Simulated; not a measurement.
# InAu2Ce, LDA: a self-consistent calculation at fixed positions

Program: an electronic-structure code (development build), plane waves with its own PAW datasets. The cell is a known structure type with other elements put in, at an estimated volume. It was generated, and needn't be a real material.

## Input

Lengths are in Å, energies in eV and positions fractional. Keys for the starting density, mixing and convergence are left out.

```yaml
crystal:
  lattice:
    - [0.0, 3.55144422, 3.55144422]
    - [3.55144422, 0.0, 3.55144422]
    - [3.55144422, 3.55144422, 0.0]
  atoms:
    - { symbol: In, position: [0.5, 0.5, 0.5] }
    - { symbol: Au, position: [0.25, 0.25, 0.25] }
    - { symbol: Au, position: [0.75, 0.75, 0.75] }
    - { symbol: Ce, position: [0.0, 0.0, 0.0] }
kpoints:
  mp_grid: { grid: [5, 5, 5], shift: [0.0, 0.0, 0.0] }
magnetization:
  spin_polarized: false
scf:
  occupations: { method: fermi_dirac }
  lower_state_search: "off"
hamiltonian:
  pseudopotentials: { kind: paw }
  xc: lda
basis:
  ecutwfc: 420
```

## Result

- Free energy: -37587.0951 eV per cell, -9396.7738 eV per atom (its zero depends on the PAW datasets)
- Energy extrapolated to zero smearing: -37586.9845 eV per cell
- Valence electrons: 63
- k-points at the start of the run: 10
- Spin: not polarised

Electrons near each atom are the smooth valence density's integral over a sphere (radii in Å: In 1.40, Au 1.40, Ce 1.40). The spheres may overlap, only waves up to 11 Å⁻¹ are summed, and the values aren't ionic charges.

| Atom | Electrons |
|---|---|
| In 1 | 11.45 |
| Au 2 | 17.87 |
| Au 3 | 17.87 |
| Ce 4 | 9.34 |

Long-wave Fourier components of the smooth valence density, as its integral over the cell times exp(-iG·r), in electrons:

| h k l | d, Å | Re | Im |
|---|---|---|---|
| 0 1 0 | 4.101 | -2.55 | 0.00 |
| 1 0 0 | 4.101 | -2.55 | 0.00 |
| 0 0 1 | 4.101 | -2.55 | 0.00 |
| 1 1 1 | 4.101 | -2.55 | 0.00 |
| 0 1 1 | 3.551 | -12.2 | 0.00 |
| 1 0 1 | 3.551 | -12.2 | 0.00 |
| 1 1 0 | 3.551 | -12.2 | 0.00 |
| 1 -1 0 | 2.511 | 28.9 | 0.00 |
| 0 1 -1 | 2.511 | 28.9 | 0.00 |
| 1 0 -1 | 2.511 | 28.9 | 0.00 |
| 1 2 1 | 2.511 | 28.9 | 0.00 |
| 2 1 1 | 2.511 | 28.9 | 0.00 |
| 1 1 2 | 2.511 | 28.9 | 0.00 |
| 0 2 1 | 2.142 | -3.20 | 0.00 |

This state isn't known to be the ground state.
